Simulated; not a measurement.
# Sn7O16, PBEsol +U: a self-consistent calculation at fixed positions

Program: an electronic-structure code (development build), plane waves with its own PAW datasets. The cell is a crystal's, with a point defect. It was generated, and needn't be a real material.

## Input

Lengths are in Å, energies in eV and positions fractional. Keys for the starting density, mixing and convergence are left out.

```yaml
crystal:
  lattice:
    - [4.70255142, 4.70255142, 0.0]
    - [-4.70255142, 4.70255142, 0.0]
    - [0.0, 0.0, 6.20736787]
  atoms:
    - { symbol: Sn, position: [0.0, 0.012456452, 0.513902015] }
    - { symbol: Sn, position: [0.5, 0.5, 0.0] }
    - { symbol: Sn, position: [0.5, 0.5, 0.5] }
    - { symbol: Sn, position: [0.5, 0.0, 0.25] }
    - { symbol: Sn, position: [0.5, 0.0, 0.75] }
    - { symbol: Sn, position: [0.0, 0.50000718, 0.247806804] }
    - { symbol: Sn, position: [0.0, 0.482038544, 0.751029115] }
    - { symbol: O, position: [0.32431895, 0.0, 0.0] }
    - { symbol: O, position: [0.304, 0.0, 0.5] }
    - { symbol: O, position: [0.804, 0.5, 0.0] }
    - { symbol: O, position: [0.804, 0.5, 0.5] }
    - { symbol: O, position: [0.67568105, 0.0, 0.0] }
    - { symbol: O, position: [0.696, 0.0, 0.5] }
    - { symbol: O, position: [0.196, 0.5, 0.0] }
    - { symbol: O, position: [0.196, 0.5, 0.5] }
    - { symbol: O, position: [0.5, 0.696, 0.25] }
    - { symbol: O, position: [0.5, 0.696, 0.75] }
    - { symbol: O, position: [0.0, 0.209068597, 0.266669128], spin: 0.7 }
    - { symbol: O, position: [0.0, 0.209068597, 0.733330872] }
    - { symbol: O, position: [0.5, 0.304, 0.25] }
    - { symbol: O, position: [0.5, 0.304, 0.75] }
    - { symbol: O, position: [0.0, 0.790931403, 0.266669128], spin: 0.7 }
    - { symbol: O, position: [0.0, 0.790931403, 0.733330872], spin: 0.7 }
  symmetry: { detect: false, time_reversal: true }
kpoints:
  mp_grid: { grid: [3, 3, 3], shift: [0.5, 0.5, 0.5] }
magnetization:
  spin_polarized: true
scf:
  occupations: { method: gaussian, width: 0.0215 }
hamiltonian:
  pseudopotentials: { kind: paw }
  xc: pbesol
  hubbard:
    projectors: all-electron-ortho-atomic
    sites: [{ species: O, l: p, u_eff: 8.7 }]
basis:
  ecutwfc: 420
total_charge: -1
```

## Result

- Free energy: -50553.1448 eV per cell, -2197.9628 eV per atom (its zero depends on the PAW datasets)
- Energy extrapolated to zero smearing: -50553.1448 eV per cell
- Valence electrons: 195
- k-points at the start of the run: 14
- Spin: collinear
- Total spin moment of the cell: about 3.0 μB

Electrons near each atom are the smooth valence density's integral over a sphere (radii in Å: Sn 1.40, O 0.95). The spheres may overlap, only waves up to 11 Å⁻¹ are summed, and the values aren't ionic charges. The spin moments are the program's own, from other spheres that don't overlap.

| Atom | Electrons | Spin moment, μB |
|---|---|---|
| Sn 1 | 12.95 | 0.00 |
| Sn 2 | 12.84 | 0.00 |
| Sn 3 | 12.86 | 0.00 |
| Sn 4 | 13.05 | 0.00 |
| Sn 5 | 13.07 | 0.00 |
| Sn 6 | 13.08 | 0.00 |
| Sn 7 | 13.15 | 0.00 |
| O 8 | 5.82 | 0.23 |
| O 9 | 5.92 | 0.01 |
| O 10 | 5.92 | 0.00 |
| O 11 | 5.92 | 0.01 |
| O 12 | 5.65 | 0.69 |
| O 13 | 5.91 | 0.01 |
| O 14 | 5.92 | 0.00 |
| O 15 | 5.92 | 0.00 |
| O 16 | 5.92 | 0.00 |
| O 17 | 5.92 | 0.00 |
| O 18 | 5.84 | 0.01 |
| O 19 | 5.98 | 0.00 |
| O 20 | 5.92 | 0.00 |
| O 21 | 5.92 | 0.00 |
| O 22 | 5.55 | 0.80 |
| O 23 | 5.54 | 0.82 |

Long-wave Fourier components of the smooth valence density, as its integral over the cell times exp(-iG·r), in electrons:

| h k l | d, Å | Re | Im |
|---|---|---|---|
| 0 1 0 | 6.650 | -13.8 | -2.86 |
| 1 0 0 | 6.650 | -13.2 | -0.17 |
| 0 0 1 | 6.207 | -13.7 | 0.96 |
| 1 1 0 | 4.703 | -13.5 | -2.82 |
| 1 -1 0 | 4.703 | -13.4 | 2.46 |
| 0 1 1 | 4.538 | -9.82 | 1.81 |
| 0 1 -1 | 4.538 | -12.2 | -0.08 |
| 1 0 1 | 4.538 | -13.5 | 0.70 |
| 1 0 -1 | 4.538 | -13.5 | -1.00 |
| 1 1 1 | 3.748 | -9.99 | 1.46 |
| 1 1 -1 | 3.748 | -12.2 | -0.25 |
| 1 -1 1 | 3.748 | -12.1 | -0.12 |
| 1 -1 -1 | 3.748 | -9.89 | -1.83 |
| 0 2 0 | 3.325 | 66.9 | 0.15 |

This state isn't known to be the ground state.
